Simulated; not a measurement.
# H2V2Sr, RPBE with spin-orbit coupling: a self-consistent calculation at fixed positions

Program: an electronic-structure code (development build), plane waves with its own PAW datasets. The cell is a known structure type with other elements put in, at an estimated volume. It was generated, and needn't be a real material.

## Input

Lengths are in Å, energies in eV and positions fractional. Keys for the starting density, mixing and convergence are left out.

```yaml
crystal:
  lattice:
    - [2.234676, 3.870568, 0.0]
    - [-2.234676, 3.870568, 0.0]
    - [0.0, 0.0, 4.663028]
  atoms:
    - { symbol: H, position: [0.3333, 0.3334, 0.0976] }
    - { symbol: H, position: [0.6667, 0.6666, 0.9024] }
    - { symbol: V, position: [0.3333, 0.3334, 0.4589], spin: 2, spin_axis: [0.76535, 0.63048, 0.12938] }
    - { symbol: V, position: [0.6667, 0.6666, 0.5411], spin: 2, spin_axis: [6.0e-05, -0.22255, 0.97492] }
    - { symbol: Sr, position: [0.0, 0.0, 0.0] }
kpoints:
  mp_grid: { grid: [5, 5, 4], shift: [0.0, 0.0, 0.0] }
magnetization:
  noncollinear: true
  spin_orbit: true
scf:
  occupations: { method: fermi_dirac }
hamiltonian:
  pseudopotentials: { kind: paw_fr }
  xc: rpbe
basis:
  ecutwfc: 420
```

## Result

- Free energy: -9414.9528 eV per cell, -1882.9906 eV per atom (its zero depends on the PAW datasets)
- Energy extrapolated to zero smearing: -9414.8801 eV per cell
- Valence electrons: 38
- k-points at the start of the run: 100
- Spin: spinor wavefunctions
- Total spin moment of the cell: about (2.4, 1.3, 3.5) μB

Electrons near each atom are the smooth valence density's integral over a sphere (radii in Å: H 0.66, V 1.40, Sr 1.40). The spheres may overlap, only waves up to 11 Å⁻¹ are summed, and the values aren't ionic charges. The spin moments are the program's own, under a smooth weight round each atom that overlaps its neighbours', so an atom can show some of a neighbour's spin and they needn't add up to the total.

| Atom | Electrons | Spin moment (x, y, z), μB |
|---|---|---|
| H 1 | 0.70 | 0.19, 0.14, 0.13 |
| H 2 | 0.70 | 0.07, 0.00, 0.26 |
| V 3 | 12.13 | 1.28, 0.92, 0.81 |
| V 4 | 12.13 | 0.46, 0.01, 1.71 |
| Sr 5 | 8.07 | 0.03, 0.01, 0.04 |

Long-wave Fourier components of the smooth valence density, as its integral over the cell times exp(-iG·r), in electrons:

| h k l | d, Å | Re | Im |
|---|---|---|---|
| 0 0 1 | 4.663 | -12.2 | 0.00 |
| 0 1 0 | 3.871 | -4.52 | 0.00 |
| 1 0 0 | 3.871 | -4.51 | 0.00 |
| 1 1 0 | 3.871 | -4.51 | 0.00 |
| 0 1 1 | 2.978 | 7.46 | 0.00 |
| 0 1 -1 | 2.978 | 16.4 | 0.00 |
| 1 0 1 | 2.978 | 7.45 | 0.00 |
| 1 0 -1 | 2.978 | 16.4 | 0.00 |
| 1 1 1 | 2.978 | 16.4 | 0.00 |
| 1 1 -1 | 2.978 | 7.45 | 0.00 |
| 0 0 2 | 2.332 | 15.5 | 0.00 |
| 1 -1 0 | 2.235 | 17.0 | 0.00 |
| 1 2 0 | 2.235 | 17.0 | 0.00 |
| 2 1 0 | 2.235 | 17.0 | 0.00 |

A later search on this cell and these settings reached a state 4.3 meV per atom lower, so the state above isn't the ground state.
